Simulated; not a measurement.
# Pb2CoTeO6, PBE with spin-orbit coupling: a self-consistent calculation at fixed positions

Program: an electronic-structure code (development build), plane waves with its own PAW datasets. The cell is strained, with displaced atoms. It was generated, and needn't be a real material.

## Input

Lengths are in Å, energies in eV and positions fractional. Keys for the starting density, mixing and convergence are left out.

```yaml
crystal:
  lattice:
    - [-2.753511, 2.764169, 3.956681]
    - [2.628302, -2.891723, 3.95834]
    - [2.779882, 2.918095, -4.046902]
  atoms:
    - { symbol: Pb, position: [0.244147, 0.735777, 0.494325] }
    - { symbol: Pb, position: [0.747707, 0.243366, 0.4954] }
    - { symbol: Co, position: [0.995125, 0.009437, 0.999854] }
    - { symbol: Te, position: [0.495172, 0.501947, 0.998671] }
    - { symbol: O, position: [0.259636, 0.257566, 0.519391] }
    - { symbol: O, position: [0.265177, 0.737637, 0.007882] }
    - { symbol: O, position: [0.738828, 0.740807, 0.475522] }
    - { symbol: O, position: [0.747439, 0.26611, 0.005708] }
    - { symbol: O, position: [0.24721, 0.255415, 0.986665] }
    - { symbol: O, position: [0.74323, 0.7383, 0.001782] }
kpoints:
  mp_grid: { grid: [4, 4, 5], shift: [0.0, 0.5, 0.5] }
magnetization:
  noncollinear: true
  spin_orbit: true
scf:
  occupations: { method: fermi_dirac }
hamiltonian:
  pseudopotentials: { kind: paw_fr }
  xc: pbe
basis:
  ecutwfc: 420
```

## Result

- Free energy: -39396.2474 eV per cell, -3939.6247 eV per atom (its zero depends on the PAW datasets)
- Energy extrapolated to zero smearing: -39396.1957 eV per cell
- Valence electrons: 97
- k-points at the start of the run: 40
- Spin: spinor wavefunctions, with every site's spin moment under 0.01 μB

Electrons near each atom are the smooth valence density's integral over a sphere (radii in Å: Pb 1.40, Co 1.39, Te 1.40, O 0.95). The spheres may overlap, only waves up to 11 Å⁻¹ are summed, and the values aren't ionic charges.

| Atom | Electrons |
|---|---|
| Pb 1 | 11.82 |
| Pb 2 | 11.80 |
| Co 3 | 16.78 |
| Te 4 | 15.84 |
| O 5 | 5.76 |
| O 6 | 5.81 |
| O 7 | 5.76 |
| O 8 | 5.76 |
| O 9 | 5.75 |
| O 10 | 5.74 |

Long-wave Fourier components of the smooth valence density, as its integral over the cell times exp(-iG·r), in electrons:

| h k l | d, Å | Re | Im |
|---|---|---|---|
| 0 1 -1 | 4.684 | -0.12 | -0.62 |
| 1 0 0 | 4.546 | 1.38 | 0.11 |
| 1 0 -1 | 4.531 | 0.49 | 0.19 |
| 0 1 0 | 4.398 | 0.08 | -0.74 |
| 1 1 -1 | 3.954 | 16.7 | -1.68 |
| 0 0 1 | 3.933 | 16.6 | -0.72 |
| 1 -1 0 | 3.899 | 16.6 | 2.84 |
| 1 1 -2 | 2.854 | 26.5 | 0.69 |
| 1 -1 1 | 2.840 | 26.3 | 2.33 |
| 2 0 -1 | 2.778 | 25.7 | 1.49 |
| 0 2 -1 | 2.775 | 25.8 | -0.63 |
| 1 1 0 | 2.728 | 25.3 | 0.08 |
| 1 -1 -1 | 2.703 | 25.1 | 0.20 |
| 0 1 -2 | 2.434 | 3.12 | -0.50 |

A later search on this cell and these settings reached a state 61 meV per atom lower, so the state above isn't the ground state.
